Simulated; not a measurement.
# CsTeAg5Ni2, r2SCAN: a self-consistent calculation at fixed positions

Program: an electronic-structure code (development build), plane waves with its own PAW datasets. The cell is disordered. It was generated, and needn't be a real material.

## Input

Lengths are in Å, energies in eV and positions fractional. Keys for the starting density, mixing and convergence are left out.

```yaml
crystal:
  lattice:
    - [6.321611, 0.583325, 0.708424]
    - [0.603334, 5.668684, -0.69903]
    - [-0.690668, -0.971895, 5.799932]
  atoms:
    - { symbol: Cs, position: [0.51318, 0.44075, 0.355584] }
    - { symbol: Te, position: [0.02176, 0.763845, 0.470935] }
    - { symbol: Ag, position: [0.062464, 0.663483, 0.999023] }
    - { symbol: Ag, position: [0.319545, 0.117785, 0.793674] }
    - { symbol: Ag, position: [0.468529, 0.704791, 0.930865] }
    - { symbol: Ag, position: [0.018595, 0.270945, 0.155102] }
    - { symbol: Ag, position: [0.744942, 0.992183, 0.889626] }
    - { symbol: Ni, position: [0.811946, 0.372812, 0.778032] }
    - { symbol: Ni, position: [0.290017, 0.981711, 0.334965] }
kpoints:
  mp_grid: { grid: [3, 4, 3], shift: [0.0, 0.0, 0.5] }
magnetization:
  spin_polarized: false
scf:
  occupations: { method: fermi_dirac }
  lower_state_search: "off"
hamiltonian:
  pseudopotentials: { kind: paw }
  xc: r2scan
basis:
  ecutwfc: 500
```

## Result

- Free energy: -62386.4965 eV per cell, -6931.8329 eV per atom (its zero depends on the PAW datasets)
- Energy extrapolated to zero smearing: -62386.4094 eV per cell
- Valence electrons: 156
- k-points at the start of the run: 19
- Spin: not polarised

Electrons near each atom are the smooth valence density's integral over a sphere (radii in Å: Cs 1.40, Te 1.40, Ag 1.40, Ni 1.38). The spheres may overlap, only waves up to 11 Å⁻¹ are summed, and the values aren't ionic charges.

| Atom | Electrons |
|---|---|
| Cs 1 | 6.75 |
| Te 2 | 14.13 |
| Ag 3 | 18.15 |
| Ag 4 | 18.04 |
| Ag 5 | 18.17 |
| Ag 6 | 18.12 |
| Ag 7 | 18.14 |
| Ni 8 | 17.30 |
| Ni 9 | 17.43 |

Long-wave Fourier components of the smooth valence density, as its integral over the cell times exp(-iG·r), in electrons:

| h k l | d, Å | Re | Im |
|---|---|---|---|
| 1 0 0 | 6.279 | 17.5 | -12.4 |
| 0 0 1 | 5.657 | 36.2 | 14.8 |
| 0 1 0 | 5.399 | 13.7 | 4.44 |
| 0 1 -1 | 4.649 | -9.82 | 1.77 |
| 1 1 0 | 4.521 | -2.75 | -20.6 |
| 1 0 1 | 4.274 | -22.4 | -4.55 |
| 1 0 -1 | 4.135 | 24.8 | 24.4 |
| 1 1 -1 | 3.992 | 0.81 | 2.12 |
| 1 -1 0 | 3.768 | -22.0 | -11.5 |
| 1 -1 1 | 3.524 | -10.4 | 30.0 |
| 0 1 1 | 3.433 | -2.10 | 0.74 |
| 1 1 1 | 3.201 | -10.7 | -4.43 |
| 2 0 0 | 3.140 | 2.87 | 15.2 |
| 2 1 0 | 2.958 | -19.9 | 34.7 |

This state isn't known to be the ground state.
